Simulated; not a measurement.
# Nb4Hf6Ga6, r2SCAN: a self-consistent calculation at fixed positions

Program: an electronic-structure code (development build), plane waves with its own PAW datasets. The cell is strained, with displaced atoms. It was generated, and needn't be a real material.

## Input

Lengths are in Å, energies in eV and positions fractional. Keys for the starting density, mixing and convergence are left out.

```yaml
crystal:
  lattice:
    - [3.693173, 6.823417, -0.027905]
    - [-3.82871, 6.90167, -0.116148]
    - [0.061005, -0.057497, 5.28825]
  atoms:
    - { symbol: Nb, position: [0.316859, 0.317209, 0.962106] }
    - { symbol: Nb, position: [0.680585, 0.680054, 0.493321] }
    - { symbol: Nb, position: [0.649892, 0.689352, 0.988664] }
    - { symbol: Nb, position: [0.346365, 0.32866, 0.48165] }
    - { symbol: Hf, position: [0.23484, 0.757897, 0.241169] }
    - { symbol: Hf, position: [0.259138, 0.97673, 0.749383] }
    - { symbol: Hf, position: [0.00754, 0.227841, 0.238332] }
    - { symbol: Hf, position: [0.772929, 0.260233, 0.762077] }
    - { symbol: Hf, position: [0.769356, 0.98421, 0.275888] }
    - { symbol: Hf, position: [0.998048, 0.757104, 0.760594] }
    - { symbol: Ga, position: [0.607307, 0.351336, 0.231245] }
    - { symbol: Ga, position: [0.612136, 0.975471, 0.725017] }
    - { symbol: Ga, position: [0.003826, 0.59973, 0.229387] }
    - { symbol: Ga, position: [0.379041, 0.613752, 0.790881] }
    - { symbol: Ga, position: [0.36988, 0.000181, 0.220585] }
    - { symbol: Ga, position: [0.007014, 0.383095, 0.728522] }
kpoints:
  mp_grid: { grid: [3, 3, 4], shift: [0.5, 0.0, 0.0] }
magnetization:
  spin_polarized: false
scf:
  occupations: { method: fermi_dirac }
  lower_state_search: "off"
hamiltonian:
  pseudopotentials: { kind: paw }
  xc: r2scan
basis:
  ecutwfc: 500
```

## Result

- Free energy: -135397.9175 eV per cell, -8462.3698 eV per atom (its zero depends on the PAW datasets)
- Energy extrapolated to zero smearing: -135397.7927 eV per cell
- Valence electrons: 286
- k-points at the start of the run: 19
- Spin: not polarised

Electrons near each atom are the smooth valence density's integral over a sphere (radii in Å: Nb 1.40, Hf 1.40, Ga 1.40). The spheres may overlap, only waves up to 11 Å⁻¹ are summed, and the values aren't ionic charges.

| Atom | Electrons |
|---|---|
| Nb 1 | 11.61 |
| Nb 2 | 11.61 |
| Nb 3 | 11.63 |
| Nb 4 | 11.53 |
| Hf 5 | 24.12 |
| Hf 6 | 24.19 |
| Hf 7 | 24.11 |
| Hf 8 | 24.02 |
| Hf 9 | 24.18 |
| Hf 10 | 24.13 |
| Ga 11 | 12.61 |
| Ga 12 | 12.84 |
| Ga 13 | 12.70 |
| Ga 14 | 12.71 |
| Ga 15 | 12.86 |
| Ga 16 | 12.76 |

Long-wave Fourier components of the smooth valence density, as its integral over the cell times exp(-iG·r), in electrons:

| h k l | d, Å | Re | Im |
|---|---|---|---|
| 1 1 0 | 6.860 | 12.9 | -2.62 |
| 0 1 0 | 6.650 | 21.1 | 5.56 |
| 1 0 0 | 6.539 | 20.7 | -3.91 |
| 0 0 1 | 5.286 | 6.64 | 1.57 |
| 1 1 -1 | 4.231 | -0.90 | -3.18 |
| 0 1 -1 | 4.201 | -0.88 | 7.00 |
| 1 1 1 | 4.146 | 12.9 | -8.81 |
| 1 0 1 | 4.131 | -1.05 | -11.2 |
| 1 0 -1 | 4.091 | 0.67 | -4.74 |
| 0 1 1 | 4.078 | -8.22 | -3.98 |
| 1 2 0 | 3.942 | -32.1 | -9.71 |
| 2 1 0 | 3.873 | -25.5 | -1.55 |
| 1 -1 0 | 3.760 | -29.4 | 1.09 |
| 2 2 0 | 3.430 | -22.7 | -3.01 |

This state isn't known to be the ground state.
